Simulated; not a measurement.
# Ba2Ir6, r2SCAN: a self-consistent calculation at fixed positions

Program: an electronic-structure code (development build), plane waves with its own PAW datasets. The cell is a known structure type with other elements put in, at an estimated volume. It was generated, and needn't be a real material.

## Input

Lengths are in Å, energies in eV and positions fractional. Keys for the starting density, mixing and convergence are left out.

```yaml
crystal:
  lattice:
    - [6.117291, 0.0, 0.0]
    - [-3.058645, 5.297733, 0.0]
    - [0.0, 0.0, 4.879922]
  atoms:
    - { symbol: Ba, position: [0.3333, 0.6667, 0.25] }
    - { symbol: Ba, position: [0.6666, 0.3333, 0.75] }
    - { symbol: Ir, position: [0.833, 0.666, 0.25] }
    - { symbol: Ir, position: [0.167, 0.833, 0.75] }
    - { symbol: Ir, position: [0.334, 0.167, 0.25] }
    - { symbol: Ir, position: [0.167, 0.334, 0.75] }
    - { symbol: Ir, position: [0.833, 0.167, 0.25] }
    - { symbol: Ir, position: [0.666, 0.833, 0.75] }
kpoints:
  mp_grid: { grid: [4, 4, 4], shift: [0.0, 0.0, 0.0] }
magnetization:
  spin_polarized: false
scf:
  occupations: { method: fermi_dirac, width: 0.0159 }
  lower_state_search: "off"
hamiltonian:
  pseudopotentials: { kind: paw }
  xc: r2scan
basis:
  ecutwfc: 500
```

## Result

- Free energy: -83613.2994 eV per cell, -10451.6624 eV per atom (its zero depends on the PAW datasets)
- Energy extrapolated to zero smearing: -83613.2963 eV per cell
- Valence electrons: 122
- k-points at the start of the run: 21
- Spin: not polarised

Electrons near each atom are the smooth valence density's integral over a sphere (radii in Å: Ba 1.40, Ir 1.40). The spheres may overlap, only waves up to 11 Å⁻¹ are summed, and the values aren't ionic charges.

| Atom | Electrons |
|---|---|
| Ba 1 | 7.70 |
| Ba 2 | 7.70 |
| Ir 3 | 15.73 |
| Ir 4 | 15.73 |
| Ir 5 | 15.73 |
| Ir 6 | 15.73 |
| Ir 7 | 15.73 |
| Ir 8 | 15.73 |

Long-wave Fourier components of the smooth valence density, as its integral over the cell times exp(-iG·r), in electrons:

| h k l | d, Å | Re | Im |
|---|---|---|---|
| 0 1 0 | 5.298 | 7.06 | 0.00 |
| 1 0 0 | 5.298 | 7.05 | 0.00 |
| 1 -1 0 | 5.298 | 7.05 | 0.00 |
| 0 1 1 | 3.589 | -12.2 | 0.00 |
| 0 1 -1 | 3.589 | 12.2 | 0.00 |
| 1 -1 1 | 3.589 | -12.2 | 0.00 |
| 1 -1 -1 | 3.589 | 12.2 | 0.00 |
| 1 0 1 | 3.589 | 12.2 | 0.00 |
| 1 0 -1 | 3.589 | -12.2 | 0.00 |
| 1 1 0 | 3.059 | -13.1 | 0.00 |
| 1 -2 0 | 3.059 | -13.1 | 0.00 |
| 2 -1 0 | 3.059 | -13.1 | 0.00 |
| 0 2 0 | 2.649 | -28.6 | 0.00 |
| 2 0 0 | 2.649 | -28.6 | 0.00 |

This state isn't known to be the ground state.
